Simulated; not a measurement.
# NdBaV2O5, PBEsol +U: a self-consistent calculation at fixed positions

Program: an electronic-structure code (development build), plane waves with its own PAW datasets. The cell is a known structure type with other elements put in, at an estimated volume. It was generated, and needn't be a real material.

## Input

Lengths are in Å, energies in eV and positions fractional. Keys for the starting density, mixing and convergence are left out.

```yaml
crystal:
  lattice:
    - [3.95963817, 0.0, 0.0]
    - [0.0, 3.95483535, 0.0]
    - [0.0, 0.0, 7.63982094]
  atoms:
    - { symbol: Nd, position: [0.0, 0.0, 0.5], spin: 3.0 }
    - { symbol: Ba, position: [0.0, 0.0, 0.0] }
    - { symbol: V, position: [0.5, 0.5, 0.2578], spin: -2.0 }
    - { symbol: V, position: [0.5, 0.5, 0.7422], spin: -2.0 }
    - { symbol: O, position: [0.5, 0.5, 0.0] }
    - { symbol: O, position: [0.5, 0.0, 0.3048] }
    - { symbol: O, position: [0.5, 0.0, 0.6952] }
    - { symbol: O, position: [0.0, 0.5, 0.3047] }
    - { symbol: O, position: [0.0, 0.5, 0.6953] }
kpoints:
  mp_grid: { grid: [5, 5, 3], shift: [0.0, 0.0, 0.5] }
magnetization:
  spin_polarized: true
scf:
  occupations: { method: cold, width: 0.011 }
hamiltonian:
  pseudopotentials: { kind: paw }
  xc: pbesol
  hubbard:
    projectors: all-electron-ortho-atomic
    sites:
      - { species: Nd, l: f, u_eff: 6.71 }
      - { species: V, l: d, u_eff: 3.44 }
    double_counting: amf
basis:
  ecutwfc: 420
```

## Result

- Free energy: -21691.9386 eV per cell, -2410.2154 eV per atom (its zero depends on the PAW datasets)
- Energy extrapolated to zero smearing: -21691.9386 eV per cell
- Valence electrons: 80
- k-points at the start of the run: 38 (the crystal's symmetry wasn't imposed)
- Spin: collinear
- Total spin moment of the cell: about 0.9 μB

Electrons near each atom are the smooth valence density's integral over a sphere (radii in Å: Nd 1.40, Ba 1.40, V 1.40, O 0.95). The spheres may overlap, only waves up to 11 Å⁻¹ are summed, and the values aren't ionic charges. The spin moments are the program's own, from other spheres that don't overlap.

| Atom | Electrons | Spin moment, μB |
|---|---|---|
| Nd 1 | 11.57 | 0.92 |
| Ba 2 | 7.40 | 0.00 |
| V 3 | 12.76 | -0.01 |
| V 4 | 12.76 | -0.01 |
| O 5 | 5.69 | 0.00 |
| O 6 | 5.70 | 0.00 |
| O 7 | 5.70 | 0.00 |
| O 8 | 5.70 | 0.00 |
| O 9 | 5.70 | 0.00 |

Long-wave Fourier components of the smooth valence density, as its integral over the cell times exp(-iG·r), in electrons:

| h k l | d, Å | Re | Im |
|---|---|---|---|
| 0 0 1 | 7.640 | -7.10 | 0.00 |
| 1 0 0 | 3.960 | -10.9 | 0.00 |
| 0 1 0 | 3.955 | -10.9 | 0.00 |
| 0 0 2 | 3.820 | -16.1 | 0.00 |
| 1 0 1 | 3.515 | -7.44 | 0.00 |
| 1 0 -1 | 3.515 | -7.44 | 0.00 |
| 0 1 1 | 3.512 | -7.45 | 0.00 |
| 0 1 -1 | 3.512 | -7.45 | 0.00 |
| 1 1 0 | 2.798 | 11.9 | 0.00 |
| 1 -1 0 | 2.798 | 11.9 | 0.00 |
| 1 0 2 | 2.749 | 19.9 | 0.00 |
| 1 0 -2 | 2.749 | 19.9 | 0.00 |
| 0 1 2 | 2.748 | 19.9 | 0.00 |
| 0 1 -2 | 2.748 | 19.9 | 0.00 |

This state isn't known to be the ground state. An open f shell has many self-consistent states, and a run often ends in a higher one.
